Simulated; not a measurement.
# NbCrF6, PBEsol with spin-orbit coupling: a self-consistent calculation at fixed positions

Program: an electronic-structure code (development build), plane waves with its own PAW datasets. The cell is strained, with displaced atoms. It was generated, and needn't be a real material.

## Input

Lengths are in Å, energies in eV and positions fractional. Keys for the starting density, mixing and convergence are left out.

```yaml
crystal:
  lattice:
    - [0.032595, 5.582304, -0.013299]
    - [5.677166, 0.032595, -0.15089]
    - [2.969991, 2.817595, -4.45567]
  atoms:
    - { symbol: Nb, position: [0.996499, 0.969015, 0.9927], spin: 1, spin_axis: [0.49084, 0.46565, -0.73637] }
    - { symbol: Cr, position: [0.532952, 0.54038, 0.969157], spin: -3, spin_axis: [0.49084, 0.46565, -0.73637] }
    - { symbol: F, position: [0.235382, 0.188826, 0.017793] }
    - { symbol: F, position: [0.267664, 0.764996, 0.985658] }
    - { symbol: F, position: [0.726119, 0.725427, 0.996647] }
    - { symbol: F, position: [0.733382, 0.211099, 0.026756] }
    - { symbol: F, position: [0.24201, 0.243464, 0.526932] }
    - { symbol: F, position: [0.77642, 0.771594, 0.451238] }
kpoints:
  mp_grid: { grid: [4, 4, 4], shift: [0.0, 0.0, 0.0] }
magnetization:
  noncollinear: true
  spin_orbit: true
scf:
  occupations: { method: fermi_dirac }
hamiltonian:
  pseudopotentials: { kind: paw_fr }
  xc: pbesol
basis:
  ecutwfc: 420
```

## Result

- Free energy: -12650.9853 eV per cell, -1581.3732 eV per atom (its zero depends on the PAW datasets)
- Energy extrapolated to zero smearing: -12650.9103 eV per cell
- Valence electrons: 69
- k-points at the start of the run: 64
- Spin: spinor wavefunctions
- Total spin moment of the cell: about (-0.5, -2.4, 1.8) μB

Electrons near each atom are the smooth valence density's integral over a sphere (radii in Å: Nb 1.40, Cr 1.40, F 0.96). The spheres may overlap, only waves up to 11 Å⁻¹ are summed, and the values aren't ionic charges. The spin moments are the program's own, under a smooth weight round each atom that overlaps its neighbours', so an atom can show some of a neighbour's spin and they needn't add up to the total.

| Atom | Electrons | Spin moment (x, y, z), μB |
|---|---|---|
| Nb 1 | 11.83 | 0.10, 0.39, -0.28 |
| Cr 2 | 14.10 | -0.58, -2.53, 1.86 |
| F 3 | 6.71 | 0.01, 0.03, -0.03 |
| F 4 | 6.79 | -0.02, -0.10, 0.07 |
| F 5 | 6.89 | -0.08, -0.34, 0.25 |
| F 6 | 6.71 | -0.01, -0.04, 0.03 |
| F 7 | 6.67 | 0.00, -0.02, 0.01 |
| F 8 | 6.69 | -0.01, -0.05, 0.04 |

Long-wave Fourier components of the smooth valence density, as its integral over the cell times exp(-iG·r), in electrons:

| h k l | d, Å | Re | Im |
|---|---|---|---|
| 0 1 1 | 4.876 | 0.79 | 3.03 |
| 1 0 1 | 4.713 | -1.39 | 0.68 |
| 1 0 0 | 4.695 | -2.21 | 2.39 |
| 0 1 0 | 4.646 | 2.79 | 5.00 |
| 0 0 1 | 4.369 | 32.4 | 0.61 |
| 1 1 1 | 4.001 | 31.4 | -4.92 |
| 1 -1 0 | 3.956 | 31.0 | -1.90 |
| 1 1 2 | 3.012 | 5.65 | -2.34 |
| 1 -1 -1 | 2.983 | 5.07 | -2.66 |
| 1 1 0 | 2.893 | 4.31 | -4.97 |
| 1 -1 1 | 2.884 | 4.52 | -0.01 |
| 0 2 1 | 2.836 | 5.33 | -6.62 |
| 2 0 1 | 2.791 | 4.73 | -3.51 |
| 0 1 2 | 2.648 | -7.84 | 0.20 |

This state isn't known to be the ground state.
